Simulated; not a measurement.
# Au2Sr2Sb2, r2SCAN: a self-consistent calculation at fixed positions

Program: an electronic-structure code (development build), plane waves with its own PAW datasets. The cell is strained, with displaced atoms. It was generated, and needn't be a real material.

## Input

Lengths are in Å, energies in eV and positions fractional. Keys for the starting density, mixing and convergence are left out.

```yaml
crystal:
  lattice:
    - [2.380106, 4.051773, -0.003314]
    - [-2.318807, 4.016382, -0.051911]
    - [0.090455, -0.059346, 8.687758]
  atoms:
    - { symbol: Au, position: [0.993413, 0.011818, 0.994657] }
    - { symbol: Au, position: [0.994844, 0.00226, 0.493701] }
    - { symbol: Sr, position: [0.310793, 0.332864, 0.246096] }
    - { symbol: Sr, position: [0.662269, 0.680208, 0.752757] }
    - { symbol: Sb, position: [0.338694, 0.327265, 0.750135] }
    - { symbol: Sb, position: [0.666305, 0.671797, 0.249946] }
kpoints:
  mp_grid: { grid: [5, 5, 2], shift: [0.0, 0.5, 0.0] }
magnetization:
  spin_polarized: false
scf:
  occupations: { method: fermi_dirac, width: 0.0101 }
  lower_state_search: "off"
hamiltonian:
  pseudopotentials: { kind: paw }
  xc: r2scan
basis:
  ecutwfc: 500
```

## Result

- Free energy: -46433.4036 eV per cell, -7738.9006 eV per atom (its zero depends on the PAW datasets)
- Energy extrapolated to zero smearing: -46433.4036 eV per cell
- Valence electrons: 88
- k-points at the start of the run: 26
- Spin: not polarised

Electrons near each atom are the smooth valence density's integral over a sphere (radii in Å: Au 1.40, Sr 1.40, Sb 1.40). The spheres may overlap, only waves up to 11 Å⁻¹ are summed, and the values aren't ionic charges.

| Atom | Electrons |
|---|---|
| Au 1 | 17.70 |
| Au 2 | 17.69 |
| Sr 3 | 8.34 |
| Sr 4 | 8.34 |
| Sb 5 | 13.30 |
| Sb 6 | 13.30 |

Long-wave Fourier components of the smooth valence density, as the integral over the cell of the density times exp(-iG·r), in electrons:

| h k l | d, Å | Re | Im |
|---|---|---|---|
| 0 0 1 | 8.686 | 0.39 | -0.11 |
| 0 0 2 | 4.343 | -6.18 | 2.11 |
| 1 0 0 | 4.087 | 12.2 | 0.77 |
| 1 1 0 | 4.033 | 10.5 | -0.39 |
| 0 1 0 | 4.033 | 13.0 | -1.08 |
| 1 0 1 | 3.714 | 7.52 | -1.16 |
| 0 1 -1 | 3.693 | -8.40 | -1.24 |
| 1 0 -1 | 3.682 | -7.72 | 1.31 |
| 1 1 -1 | 3.678 | 8.36 | -1.22 |
| 1 1 1 | 3.639 | -8.63 | -0.12 |
| 0 1 1 | 3.623 | 8.06 | -0.47 |
| 1 0 2 | 2.993 | 36.3 | 2.78 |
| 0 1 -2 | 2.993 | 36.2 | -2.94 |
| 1 1 -2 | 2.976 | 37.4 | -1.82 |

This state isn't known to be the ground state.
